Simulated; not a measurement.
# NiGeTi, PBE0: a self-consistent calculation at fixed positions

Program: an electronic-structure code (development build), plane waves with its own PAW datasets. The cell is a known structure type with other elements put in, then strained and with its atoms displaced. It was generated, and needn't be a real material.

## Input

Lengths are in Å, energies in eV and positions fractional. Keys for the starting density, mixing and convergence are left out.

```yaml
crystal:
  lattice:
    - [-0.030394, 2.860817, 2.864813]
    - [2.809541, -0.017379, 2.851799]
    - [2.833078, 2.871338, -0.040915]
  atoms:
    - { symbol: Ni, position: [0.478807, 0.470687, 0.509753], spin: 2.0 }
    - { symbol: Ge, position: [0.266666, 0.263304, 0.23319] }
    - { symbol: Ti, position: [0.977471, 0.003196, 0.995181], spin: 1.0 }
kpoints:
  mp_grid: { grid: [3, 3, 3], shift: [0, 0, 0] }
magnetization:
  spin_polarized: true
scf:
  occupations: { method: fermi_dirac }
hamiltonian:
  pseudopotentials: { kind: paw }
  xc: pbe0
basis:
  ecutwfc: 420
```

## Result

The hybrid ran on the mesh above. Its free energy and density were then corrected to a 5×6×5 mesh, by adding the change that a PBE run showed between the two meshes.

- Free energy: -12633.4094 eV per cell, -4211.1365 eV per atom (its zero depends on the PAW datasets)
- Valence electrons: 44
- k-points at the start of the run: 14
- Spin: collinear
- Total spin moment of the cell: about 0.1 μB

Electrons near each atom are the smooth valence density's integral over a sphere (radii in Å: Ni 1.38, Ge 1.40, Ti 1.40). The spheres may overlap, only waves up to 11 Å⁻¹ are summed, and the values aren't ionic charges. The spin moments are the program's own, from other spheres that don't overlap.

| Atom | Electrons | Spin moment, μB |
|---|---|---|
| Ni 1 | 17.83 | 0.04 |
| Ge 2 | 13.56 | 0.00 |
| Ti 3 | 10.87 | 0.03 |

Long-wave Fourier components of the smooth valence density, as the integral over the cell of the density times exp(-iG·r), in electrons:

| h k l | d, Å | Re | Im |
|---|---|---|---|
| 0 0 1 | 3.335 | -5.46 | -9.09 |
| 1 0 0 | 3.319 | -7.61 | -11.0 |
| 0 1 0 | 3.298 | -7.18 | -13.0 |
| 1 1 1 | 3.272 | -5.33 | 7.67 |
| 1 1 0 | 2.878 | 10.3 | 6.84 |
| 1 0 1 | 2.875 | 10.7 | 2.15 |
| 0 1 1 | 2.836 | 10.6 | 1.49 |
| 0 1 -1 | 2.044 | 22.5 | 0.96 |
| 1 0 -1 | 2.039 | 22.5 | 1.06 |
| 2 1 1 | 2.024 | 21.7 | 4.07 |
| 1 -1 0 | 2.022 | 22.6 | 0.07 |
| 1 1 2 | 2.016 | 22.5 | 3.11 |
| 1 2 1 | 2.001 | 21.4 | 3.91 |
| 1 1 -1 | 1.746 | -6.57 | -9.21 |

This state isn't known to be the ground state. The atoms' spin moments are those before the correction to the finer mesh.
